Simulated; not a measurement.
# Ag8S8Hg4, r2SCAN: a self-consistent calculation at fixed positions

Program: an electronic-structure code (development build), plane waves with its own PAW datasets. The cell is a crystal's, with a point defect. It was generated, and needn't be a real material.

## Input

Lengths are in Å, energies in eV and positions fractional. Keys for the starting density, mixing and convergence are left out.

```yaml
crystal:
  lattice:
    - [7.992311, 0.097555, 0.132842]
    - [0.096664, 7.827824, 0.110053]
    - [-1.813168, 0.063075, 6.289942]
  atoms:
    - { symbol: Ag, position: [0.317218, 0.153179, 0.397738] }
    - { symbol: Ag, position: [0.819606, 0.146517, 0.414521] }
    - { symbol: Ag, position: [0.192656, 0.653561, 0.086745] }
    - { symbol: Ag, position: [0.679248, 0.663117, 0.085203] }
    - { symbol: Ag, position: [0.180748, 0.857685, 0.592221] }
    - { symbol: Ag, position: [0.691737, 0.852004, 0.591856] }
    - { symbol: Ag, position: [0.316595, 0.347619, 0.908494] }
    - { symbol: S, position: [0.809628, 0.350861, 0.895573] }
    - { symbol: Hg, position: [0.998442, 0.995504, 0.006136] }
    - { symbol: Hg, position: [0.493222, 0.002181, 0.003029] }
    - { symbol: Hg, position: [0.003711, 0.506199, 0.499869] }
    - { symbol: Hg, position: [0.496219, 0.501316, 0.49666] }
    - { symbol: S, position: [0.095534, 0.36953, 0.229889] }
    - { symbol: S, position: [0.601754, 0.372654, 0.23164] }
    - { symbol: Ag, position: [0.401706, 0.870708, 0.277981] }
    - { symbol: S, position: [0.888816, 0.875559, 0.255305] }
    - { symbol: S, position: [0.411629, 0.629841, 0.766409] }
    - { symbol: S, position: [0.895772, 0.633235, 0.757198] }
    - { symbol: S, position: [0.099517, 0.127188, 0.746333] }
    - { symbol: S, position: [0.603903, 0.12673, 0.73665] }
kpoints:
  mp_grid: { grid: [3, 3, 3], shift: [0.0, 0.0, 0.0] }
magnetization:
  spin_polarized: false
scf:
  occupations: { method: fermi_dirac, width: 0.0178 }
  lower_state_search: "off"
hamiltonian:
  pseudopotentials: { kind: paw }
  xc: r2scan
total_charge: -2
basis:
  ecutwfc: 500
```

## Result

- Free energy: -123361.7219 eV per cell, -6168.0861 eV per atom (its zero depends on the PAW datasets)
- Energy extrapolated to zero smearing: -123361.7183 eV per cell
- Valence electrons: 282
- k-points at the start of the run: 14
- Spin: not polarised

Electrons near each atom are the smooth valence density's integral over a sphere (radii in Å: Ag 1.40, S 1.32, Hg 1.40). The spheres may overlap, only waves up to 11 Å⁻¹ are summed, and the values aren't ionic charges.

| Atom | Electrons |
|---|---|
| Ag 1 | 18.16 |
| Ag 2 | 18.09 |
| Ag 3 | 18.10 |
| Ag 4 | 18.09 |
| Ag 5 | 18.08 |
| Ag 6 | 18.18 |
| Ag 7 | 18.06 |
| S 8 | 5.20 |
| Hg 9 | 18.86 |
| Hg 10 | 18.89 |
| Hg 11 | 18.77 |
| Hg 12 | 18.80 |
| S 13 | 5.43 |
| S 14 | 5.44 |
| Ag 15 | 18.48 |
| S 16 | 5.57 |
| S 17 | 5.49 |
| S 18 | 5.48 |
| S 19 | 5.50 |
| S 20 | 5.40 |

Long-wave Fourier components of the smooth valence density, as its integral over the cell times exp(-iG·r), in electrons:

| h k l | d, Å | Re | Im |
|---|---|---|---|
| 0 1 0 | 7.824 | 18.8 | 20.5 |
| 1 0 0 | 7.714 | -15.8 | -19.1 |
| 0 0 1 | 6.317 | -11.1 | -18.9 |
| 1 0 -1 | 5.668 | -1.39 | -18.0 |
| 1 1 0 | 5.580 | -7.34 | -0.02 |
| 1 -1 0 | 5.410 | 3.16 | 5.78 |
| 0 1 1 | 4.982 | 8.21 | 1.14 |
| 0 1 -1 | 4.851 | 2.19 | 12.6 |
| 1 -1 -1 | 4.593 | 9.27 | -15.0 |
| 1 1 -1 | 4.586 | 11.3 | 8.90 |
| 1 0 1 | 4.361 | -7.48 | -0.61 |
| 0 2 0 | 3.912 | 23.1 | 1.21 |
| 1 1 1 | 3.869 | -20.7 | 7.40 |
| 2 0 0 | 3.857 | -0.69 | 5.48 |

This state isn't known to be the ground state.
